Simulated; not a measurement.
# B2Ir3Er, revPBE: a self-consistent calculation at fixed positions

Program: an electronic-structure code (development build), plane waves with its own PAW datasets. The cell is strained, with displaced atoms. It was generated, and needn't be a real material.

## Input

Lengths are in Å, energies in eV and positions fractional. Keys for the starting density, mixing and convergence are left out.

```yaml
crystal:
  lattice:
    - [5.41653, -0.00845, 0.002961]
    - [2.715591, -4.710896, 0.010796]
    - [0.063333, 0.006057, -3.100289]
  atoms:
    - { symbol: B, position: [0.326862, 0.331983, 0.982386] }
    - { symbol: B, position: [0.661217, 0.662404, 0.974415] }
    - { symbol: Ir, position: [0.511057, 0.470533, 0.505759] }
    - { symbol: Ir, position: [0.008413, 0.51272, 0.458667] }
    - { symbol: Ir, position: [0.509009, 0.989989, 0.491092] }
    - { symbol: Er, position: [0.016962, 0.988685, 0.009529] }
kpoints:
  mp_grid: { grid: [4, 4, 6], shift: [0.5, 0.5, 0.5] }
magnetization:
  spin_polarized: false
scf:
  occupations: { method: fermi_dirac }
  lower_state_search: "off"
hamiltonian:
  pseudopotentials: { kind: paw }
  xc: revpbe
basis:
  ecutwfc: 420
```

## Result

- Free energy: -48245.7989 eV per cell, -8040.9665 eV per atom (its zero depends on the PAW datasets)
- Energy extrapolated to zero smearing: -48245.4945 eV per cell
- Valence electrons: 79
- k-points at the start of the run: 48
- Spin: not polarised

Electrons near each atom are the smooth valence density's integral over a sphere (radii in Å: B 1.15, Ir 1.40, Er 1.40). The spheres may overlap, only waves up to 11 Å⁻¹ are summed, and the values aren't ionic charges.

| Atom | Electrons |
|---|---|
| B 1 | 3.33 |
| B 2 | 3.15 |
| Ir 3 | 16.40 |
| Ir 4 | 16.40 |
| Ir 5 | 16.38 |
| Er 6 | 20.10 |

Long-wave Fourier components of the smooth valence density, as its integral over the cell times exp(-iG·r), in electrons:

| h k l | d, Å | Re | Im |
|---|---|---|---|
| 0 1 0 | 4.707 | 2.64 | 0.69 |
| 1 1 0 | 4.701 | 2.51 | 2.52 |
| 1 0 0 | 4.688 | 2.42 | -1.03 |
| 0 0 1 | 3.100 | -12.7 | -3.33 |
| 1 2 0 | 2.719 | 6.92 | -4.54 |
| 1 -1 0 | 2.711 | 6.26 | -3.72 |
| 2 1 0 | 2.708 | 6.69 | -0.89 |
| 1 0 1 | 2.609 | 20.5 | -5.10 |
| 1 1 1 | 2.606 | 20.6 | -0.49 |
| 0 1 -1 | 2.594 | 19.7 | 0.81 |
| 0 1 1 | 2.584 | 20.2 | 1.72 |
| 1 1 -1 | 2.570 | 19.7 | -4.50 |
| 1 0 -1 | 2.563 | 20.7 | 0.90 |
| 0 2 0 | 2.353 | 32.7 | 4.16 |

This state isn't known to be the ground state.
